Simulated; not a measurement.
# Pt2Ni2, RPBE with spin-orbit coupling: a self-consistent calculation at fixed positions

Program: an electronic-structure code (development build), plane waves with its own PAW datasets. The cell is a known structure type with other elements put in, at an estimated volume. It was generated, and needn't be a real material.

## Input

Lengths are in Å, energies in eV and positions fractional. Keys for the starting density, mixing and convergence are left out.

```yaml
crystal:
  lattice:
    - [3.107654, 3.107654, 0.0]
    - [3.107654, -3.107654, 0.0]
    - [0.0, 0.0, 3.107654]
  atoms:
    - { symbol: Pt, position: [0.0, 0.0, 0.0] }
    - { symbol: Pt, position: [0.5, 0.5, 0.0] }
    - { symbol: Ni, position: [0.0, 0.5, 0.5], spin: 2, spin_axis: [0.0, 0.0, 1.0] }
    - { symbol: Ni, position: [0.5, 0.0, 0.5], spin: 2, spin_axis: [0.0, 0.0, 1.0] }
kpoints:
  mp_grid: { grid: [4, 4, 6], shift: [0.0, 0.0, 0.5] }
magnetization:
  noncollinear: true
  spin_orbit: true
scf:
  occupations: { method: fermi_dirac }
hamiltonian:
  pseudopotentials: { kind: paw_fr }
  xc: rpbe
basis:
  ecutwfc: 420
```

## Result

- Free energy: -36832.7205 eV per cell, -9208.1801 eV per atom (its zero depends on the PAW datasets)
- Energy extrapolated to zero smearing: -36832.6085 eV per cell
- Valence electrons: 72
- k-points at the start of the run: 18
- Spin: spinor wavefunctions
- Total spin moment of the cell: about (0.0, 0.0, 2.0) μB

Electrons near each atom are the smooth valence density's integral over a sphere (radii in Å: Pt 1.40, Ni 1.38). The spheres may overlap, only waves up to 11 Å⁻¹ are summed, and the values aren't ionic charges. The spin moments are the program's own, under a smooth weight round each atom that overlaps its neighbours', so an atom can show some of a neighbour's spin and they needn't add up to the total.

| Atom | Electrons | Spin moment (x, y, z), μB |
|---|---|---|
| Pt 1 | 16.74 | 0.00, 0.00, 0.23 |
| Pt 2 | 16.74 | 0.00, 0.00, 0.23 |
| Ni 3 | 17.51 | 0.00, 0.00, 0.72 |
| Ni 4 | 17.51 | 0.00, 0.00, 0.72 |

Long-wave Fourier components of the smooth valence density, as the integral over the cell of the density times exp(-iG·r), in electrons:

| h k l | d, Å | Re | Im |
|---|---|---|---|
| 0 0 1 | 3.108 | -5.26 | 0.00 |
| 1 1 0 | 3.108 | -5.25 | 0.00 |
| 1 -1 0 | 3.108 | -5.25 | 0.00 |
| 0 2 0 | 2.197 | 37.3 | 0.00 |
| 1 1 1 | 2.197 | 37.3 | 0.00 |
| 1 1 -1 | 2.197 | 37.3 | 0.00 |
| 1 -1 1 | 2.197 | 37.3 | 0.00 |
| 1 -1 -1 | 2.197 | 37.3 | 0.00 |
| 2 0 0 | 2.197 | 37.3 | 0.00 |
| 0 2 1 | 1.794 | -8.70 | 0.00 |
| 0 2 -1 | 1.794 | -8.70 | 0.00 |
| 2 0 1 | 1.794 | -8.70 | 0.00 |
| 2 0 -1 | 1.794 | -8.70 | 0.00 |
| 0 0 2 | 1.554 | 23.8 | 0.00 |

This state isn't known to be the ground state.
